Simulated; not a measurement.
# Ba2S6Ta2, r2SCAN: a self-consistent calculation at fixed positions

Program: an electronic-structure code (development build), plane waves with its own PAW datasets. The cell is strained, with displaced atoms. It was generated, and needn't be a real material.

## Input

Lengths are in Å, energies in eV and positions fractional. Keys for the starting density, mixing and convergence are left out.

```yaml
crystal:
  lattice:
    - [6.815936, 0.000598, -0.005028]
    - [-3.40745, 5.998514, 0.105411]
    - [-0.004219, 0.09969, 5.738898]
  atoms:
    - { symbol: Ba, position: [0.344742, 0.656957, 0.737046] }
    - { symbol: Ba, position: [0.671992, 0.331188, 0.252296] }
    - { symbol: S, position: [0.176234, 0.328165, 0.269836] }
    - { symbol: S, position: [0.848329, 0.150349, 0.771547] }
    - { symbol: S, position: [0.669539, 0.813472, 0.233356] }
    - { symbol: S, position: [0.831182, 0.660697, 0.744928] }
    - { symbol: S, position: [0.164303, 0.851377, 0.250608] }
    - { symbol: S, position: [0.357136, 0.195865, 0.746189] }
    - { symbol: Ta, position: [0.978008, 0.99135, 0.010586] }
    - { symbol: Ta, position: [0.999048, 0.015917, 0.501213] }
kpoints:
  mp_grid: { grid: [3, 3, 3], shift: [0.0, 0.5, 0.0] }
magnetization:
  spin_polarized: false
scf:
  occupations: { method: fermi_dirac }
  lower_state_search: "off"
hamiltonian:
  pseudopotentials: { kind: paw }
  xc: r2scan
basis:
  ecutwfc: 500
```

## Result

- Free energy: -37268.2311 eV per cell, -3726.8231 eV per atom (its zero depends on the PAW datasets)
- Energy extrapolated to zero smearing: -37268.2015 eV per cell
- Valence electrons: 82
- k-points at the start of the run: 14
- Spin: not polarised

Electrons near each atom are the smooth valence density's integral over a sphere (radii in Å: Ba 1.40, S 1.32, Ta 1.40). The spheres may overlap, only waves up to 11 Å⁻¹ are summed, and the values aren't ionic charges.

| Atom | Electrons |
|---|---|
| Ba 1 | 7.29 |
| Ba 2 | 7.29 |
| S 3 | 5.58 |
| S 4 | 5.79 |
| S 5 | 5.62 |
| S 6 | 5.45 |
| S 7 | 5.55 |
| S 8 | 5.40 |
| Ta 9 | 11.69 |
| Ta 10 | 11.52 |

Long-wave Fourier components of the smooth valence density, as its integral over the cell times exp(-iG·r), in electrons:

| h k l | d, Å | Re | Im |
|---|---|---|---|
| 0 1 0 | 5.996 | 18.2 | -1.07 |
| 1 0 0 | 5.926 | 18.2 | 1.98 |
| 1 -1 0 | 5.925 | 22.0 | 1.96 |
| 0 0 1 | 5.736 | -0.42 | -0.57 |
| 0 1 1 | 4.218 | -1.02 | 0.01 |
| 1 -1 -1 | 4.160 | 3.41 | 0.16 |
| 1 0 1 | 4.155 | 2.14 | 1.50 |
| 1 0 -1 | 4.090 | -1.95 | 3.88 |
| 1 -1 1 | 4.084 | -3.52 | 0.06 |
| 0 1 -1 | 4.075 | 3.00 | 2.81 |
| 1 1 0 | 3.449 | 17.0 | 1.00 |
| 1 -2 0 | 3.448 | 16.8 | 1.38 |
| 2 -1 0 | 3.408 | 16.6 | 2.23 |
| 0 2 0 | 2.998 | 1.66 | -0.79 |

This state isn't known to be the ground state.
